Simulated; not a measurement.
# LuMgZr2Se2Ge2, r2SCAN: a self-consistent calculation at fixed positions

Program: an electronic-structure code (development build), plane waves with its own PAW datasets. The cell is a stack of two films. It was generated, and needn't be a real material.

## Input

Lengths are in Å, energies in eV and positions fractional. Keys for the starting density, mixing and convergence are left out.

```yaml
crystal:
  lattice:
    - [3.600481, -0.006693, 0.062646]
    - [0.006693, -3.721123, 0.030291]
    - [0.218505, -0.105651, 12.93664]
  atoms:
    - { symbol: Lu, position: [0.719351, 0.152781, 0.223696] }
    - { symbol: Mg, position: [0.229624, 0.603275, 0.058413] }
    - { symbol: Zr, position: [0.291843, 0.185962, 0.430577] }
    - { symbol: Zr, position: [0.771076, 0.643371, 0.71879] }
    - { symbol: Se, position: [0.286535, 0.169066, 0.623704] }
    - { symbol: Se, position: [0.884845, 0.719502, 0.499752] }
    - { symbol: Ge, position: [0.73361, 0.287163, 0.887901] }
    - { symbol: Ge, position: [0.255983, 0.623173, 0.892063] }
kpoints:
  mp_grid: { grid: [5, 5, 2], shift: [0.5, 0.5, 0.5] }
magnetization:
  spin_polarized: false
scf:
  occupations: { method: fermi_dirac, width: 0.0103 }
  lower_state_search: "off"
hamiltonian:
  pseudopotentials: { kind: paw }
  xc: r2scan
total_charge: -1
basis:
  ecutwfc: 500
```

## Result

- Free energy: -44610.3592 eV per cell, -5576.2949 eV per atom (its zero depends on the PAW datasets)
- Energy extrapolated to zero smearing: -44610.3582 eV per cell
- Valence electrons: 120
- k-points at the start of the run: 25
- Spin: not polarised

Electrons near each atom are the smooth valence density's integral over a sphere (radii in Å: Lu 1.40, Mg 1.40, Zr 1.40, Se 1.40, Ge 1.40). The spheres may overlap, only waves up to 11 Å⁻¹ are summed, and the values aren't ionic charges.

| Atom | Electrons |
|---|---|
| Lu 1 | 22.84 |
| Mg 2 | 9.26 |
| Zr 3 | 10.31 |
| Zr 4 | 10.10 |
| Se 5 | 15.41 |
| Se 6 | 15.47 |
| Ge 7 | 13.57 |
| Ge 8 | 13.76 |

Long-wave Fourier components of the smooth valence density, as its integral over the cell times exp(-iG·r), in electrons:

| h k l | d, Å | Re | Im |
|---|---|---|---|
| 0 0 1 | 12.930 | -5.21 | 7.21 |
| 0 0 2 | 6.465 | 2.04 | 1.08 |
| 0 0 3 | 4.310 | -18.6 | 25.3 |
| 0 1 0 | 3.721 | -3.51 | -13.6 |
| 1 0 0 | 3.599 | 1.34 | 7.11 |
| 0 1 1 | 3.591 | -27.7 | -16.0 |
| 0 1 -1 | 3.560 | -3.06 | 16.4 |
| 1 0 1 | 3.498 | 7.24 | 2.77 |
| 1 0 -1 | 3.437 | -20.0 | -1.08 |
| 0 1 2 | 3.248 | -15.2 | 8.77 |
| 0 0 4 | 3.232 | -0.53 | 21.6 |
| 0 1 -2 | 3.202 | -10.1 | 30.5 |
| 1 0 2 | 3.191 | 7.09 | -24.5 |
| 1 0 -2 | 3.100 | 13.5 | -24.3 |

This state isn't known to be the ground state.
